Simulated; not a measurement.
# Lu2Sr2Cu2S6, PBE: a self-consistent calculation at fixed positions

Program: an electronic-structure code (development build), plane waves with its own PAW datasets. The cell matches entry 2021612 of the Crystallography Open Database, at 0.980 times its volume per atom.

## Input

Lengths are in Å, energies in eV and positions fractional. Keys for the starting density, mixing and convergence are left out.

```yaml
crystal:
  lattice:
    - [3.885279, 0.0, 0.0]
    - [1.942639, -6.432549, 0.0]
    - [0.0, 0.0, -9.954596]
  atoms:
    - { symbol: Lu, position: [0.0, 0.0, 0.0] }
    - { symbol: Lu, position: [0.0, 0.0, 0.5] }
    - { symbol: Sr, position: [0.74784, 0.50432, 0.75] }
    - { symbol: Sr, position: [0.25216, 0.49568, 0.25] }
    - { symbol: Cu, position: [0.47066, 0.05868, 0.75] }
    - { symbol: Cu, position: [0.52934, 0.94132, 0.25] }
    - { symbol: S, position: [0.36458, 0.27084, 0.9363] }
    - { symbol: S, position: [0.63542, 0.72916, 0.4363] }
    - { symbol: S, position: [0.63542, 0.72916, 0.0637] }
    - { symbol: S, position: [0.36458, 0.27084, 0.5637] }
    - { symbol: S, position: [0.0758, 0.8484, 0.75] }
    - { symbol: S, position: [0.9242, 0.1516, 0.25] }
kpoints:
  mp_grid: { grid: [5, 3, 2], shift: [0.5, 0.0, 0.5] }
magnetization:
  spin_polarized: false
scf:
  occupations: { method: fermi_dirac }
  lower_state_search: "off"
hamiltonian:
  pseudopotentials: { kind: paw }
  xc: pbe
basis:
  ecutwfc: 420
```

## Result

- Free energy: -55236.0408 eV per cell, -4603.0034 eV per atom (its zero depends on the PAW datasets)
- Energy extrapolated to zero smearing: -55236.0407 eV per cell
- Valence electrons: 144
- k-points at the start of the run: 8
- Spin: not polarised

Electrons near each atom are the smooth valence density's integral over a sphere (radii in Å: Lu 1.40, Sr 1.40, Cu 1.40, S 1.32). The spheres may overlap, only waves up to 11 Å⁻¹ are summed, and the values aren't ionic charges.

| Atom | Electrons |
|---|---|
| Lu 1 | 22.95 |
| Lu 2 | 22.95 |
| Sr 3 | 8.00 |
| Sr 4 | 8.00 |
| Cu 5 | 18.84 |
| Cu 6 | 18.84 |
| S 7 | 5.44 |
| S 8 | 5.44 |
| S 9 | 5.44 |
| S 10 | 5.44 |
| S 11 | 5.54 |
| S 12 | 5.54 |

Long-wave Fourier components of the smooth valence density, as its integral over the cell times exp(-iG·r), in electrons:

| h k l | d, Å | Re | Im |
|---|---|---|---|
| 0 1 0 | 6.433 | 65.3 | 0.00 |
| 0 1 1 | 5.403 | 11.7 | 0.00 |
| 0 1 -1 | 5.403 | -11.7 | 0.00 |
| 0 0 2 | 4.977 | -2.19 | 0.00 |
| 0 1 2 | 3.937 | 15.4 | 0.00 |
| 0 1 -2 | 3.937 | 15.4 | 0.00 |
| 1 0 0 | 3.719 | 3.82 | 0.00 |
| 1 1 0 | 3.719 | 3.82 | 0.00 |
| 1 0 1 | 3.484 | 1.88 | 0.00 |
| 1 0 -1 | 3.484 | -1.88 | 0.00 |
| 1 1 1 | 3.484 | -1.88 | 0.00 |
| 1 1 -1 | 3.484 | 1.88 | 0.00 |
| 0 2 0 | 3.216 | 54.3 | 0.00 |
| 0 2 1 | 3.061 | 13.9 | 0.00 |

This state isn't known to be the ground state.
